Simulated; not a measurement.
# PdCs2I6, r2SCAN: a self-consistent calculation at fixed positions

Program: an electronic-structure code (development build), plane waves with its own PAW datasets. The cell is disordered. It was generated, and needn't be a real material.

## Input

Lengths are in Å, energies in eV and positions fractional. Keys for the starting density, mixing and convergence are left out.

```yaml
crystal:
  lattice:
    - [7.183563, -1.53652, -0.983559]
    - [0.312371, 7.067658, 0.522181]
    - [0.647479, -1.001911, 7.837803]
  atoms:
    - { symbol: Pd, position: [0.301254, 0.157627, 0.1497] }
    - { symbol: Cs, position: [0.509599, 0.940984, 0.538695] }
    - { symbol: Cs, position: [0.982962, 0.757938, 0.821294] }
    - { symbol: I, position: [0.14403, 0.625904, 0.247596] }
    - { symbol: I, position: [0.758683, 0.490187, 0.402349] }
    - { symbol: I, position: [0.540103, 0.832167, 0.053542] }
    - { symbol: I, position: [0.902783, 0.24273, 0.042217] }
    - { symbol: I, position: [0.346334, 0.407608, 0.504444] }
    - { symbol: I, position: [0.971936, 0.246641, 0.644217] }
kpoints:
  mp_grid: { grid: [3, 3, 3], shift: [0.0, 0.5, 0.0] }
magnetization:
  spin_polarized: false
scf:
  occupations: { method: fermi_dirac, width: 0.0175 }
  lower_state_search: "off"
hamiltonian:
  pseudopotentials: { kind: paw }
  xc: r2scan
basis:
  ecutwfc: 500
```

## Result

- Free energy: -63527.9717 eV per cell, -7058.6635 eV per atom (its zero depends on the PAW datasets)
- Energy extrapolated to zero smearing: -63527.9656 eV per cell
- Valence electrons: 138
- k-points at the start of the run: 14
- Spin: not polarised

Electrons near each atom are the smooth valence density's integral over a sphere (radii in Å: Pd 1.40, Cs 1.40, I 1.40). The spheres may overlap, only waves up to 11 Å⁻¹ are summed, and the values aren't ionic charges.

| Atom | Electrons |
|---|---|
| Pd 1 | 16.90 |
| Cs 2 | 6.68 |
| Cs 3 | 6.68 |
| I 4 | 15.04 |
| I 5 | 15.00 |
| I 6 | 15.03 |
| I 7 | 15.02 |
| I 8 | 15.03 |
| I 9 | 15.07 |

Long-wave Fourier components of the smooth valence density, as its integral over the cell times exp(-iG·r), in electrons:

| h k l | d, Å | Re | Im |
|---|---|---|---|
| 0 0 1 | 7.913 | -1.82 | -26.4 |
| 1 0 0 | 7.295 | 9.11 | -8.55 |
| 0 1 0 | 6.976 | -14.1 | -19.9 |
| 1 -1 0 | 5.551 | -11.1 | 17.1 |
| 1 0 -1 | 5.460 | 16.8 | -10.3 |
| 0 1 -1 | 5.381 | 25.0 | -1.95 |
| 1 0 1 | 5.272 | -11.2 | 11.7 |
| 0 1 1 | 5.096 | 34.4 | 17.8 |
| 1 1 0 | 4.651 | -16.2 | -20.2 |
| 1 -1 1 | 4.581 | -24.3 | 17.5 |
| 1 -1 -1 | 4.508 | 4.89 | 1.53 |
| 1 1 -1 | 4.117 | -8.66 | -22.2 |
| 0 0 2 | 3.957 | 18.4 | -27.2 |
| 1 1 1 | 3.910 | -4.33 | -0.49 |

This state isn't known to be the ground state.
